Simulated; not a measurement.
# OC2SPNBH5, r2SCAN: a self-consistent calculation at fixed positions

Program: an electronic-structure code (development build), plane waves with its own PAW datasets. The system is an isolated atom, molecule or cluster in a periodic box.

## Input

Lengths are in Å, energies in eV and positions fractional. Keys for the starting density, mixing and convergence are left out.

```yaml
crystal:
  lattice:
    - [12.09371, 0.0, 0.0]
    - [0.0, 11.818162, 0.0]
    - [0.0, 0.0, 10.546494]
  atoms:
    - { symbol: O, position: [0.622608236, 0.433139662, 0.508706312] }
    - { symbol: C, position: [0.618708074, 0.548951698, 0.479583917] }
    - { symbol: S, position: [0.540869254, 0.576740006, 0.337221425] }
    - { symbol: C, position: [0.404083025, 0.586831806, 0.409994142] }
    - { symbol: P, position: [0.294078804, 0.592590821, 0.462638975] }
    - { symbol: "N", position: [0.579035108, 0.619488274, 0.58245257] }
    - { symbol: B, position: [0.514880148, 0.393709957, 0.558863014] }
    - { symbol: H, position: [0.705921196, 0.574616556, 0.459424935] }
    - { symbol: H, position: [0.59338299, 0.699064584, 0.561567832] }
    - { symbol: H, position: [0.629620342, 0.604619045, 0.662778575] }
    - { symbol: H, position: [0.489036309, 0.300935416, 0.554827514] }
    - { symbol: H, position: [0.452314811, 0.460679132, 0.597991018] }
kpoints:
  mp_grid: { grid: [1, 1, 1], shift: [0.0, 0.0, 0.0] }
magnetization:
  spin_polarized: false
scf:
  occupations: { method: fixed }
  lower_state_search: "off"
hamiltonian:
  pseudopotentials: { kind: paw }
  xc: r2scan
basis:
  ecutwfc: 500
```

## Result

- Free energy: -3354.0754 eV per cell, -279.5063 eV per atom (its zero depends on the PAW datasets)
- Valence electrons: 38
- k-points at the start of the run: 1
- Spin: not polarised

Electrons near each atom are the smooth valence density's integral over a sphere (radii in Å: O 0.95, C 1.06, S 1.32, P 1.39, N 1.02, B 1.15, H 0.66). The spheres may overlap, only waves up to 11 Å⁻¹ are summed, and the values aren't ionic charges.

| Atom | Electrons |
|---|---|
| O 1 | 5.93 |
| C 2 | 4.82 |
| S 3 | 5.63 |
| C 4 | 4.17 |
| P 5 | 5.24 |
| N 6 | 5.51 |
| B 7 | 3.57 |
| H 8 | 0.87 |
| H 9 | 1.04 |
| H 10 | 0.89 |
| H 11 | 0.85 |
| H 12 | 0.83 |

Long-wave Fourier components of the smooth valence density, as its integral over the cell times exp(-iG·r), in electrons:

| h k l | d, Å | Re | Im |
|---|---|---|---|
| 1 0 0 | 12.094 | -27.8 | 5.72 |
| 0 1 0 | 11.818 | -30.2 | 8.21 |
| 0 0 1 | 10.546 | -31.0 | -2.93 |
| 1 1 0 | 8.452 | 22.9 | -10.1 |
| 1 -1 0 | 8.452 | 21.0 | 0.20 |
| 1 0 1 | 7.949 | 19.9 | -3.05 |
| 1 0 -1 | 7.949 | 24.5 | -6.72 |
| 0 1 1 | 7.869 | 27.4 | -2.51 |
| 0 1 -1 | 7.869 | 22.0 | -8.70 |
| 1 1 1 | 6.596 | -19.3 | 3.74 |
| 1 1 -1 | 6.596 | -18.3 | 11.0 |
| 1 -1 1 | 6.596 | -12.4 | 0.57 |
| 1 -1 -1 | 6.596 | -19.8 | 1.79 |
| 2 0 0 | 6.047 | 8.77 | -11.6 |

This state isn't known to be the ground state.
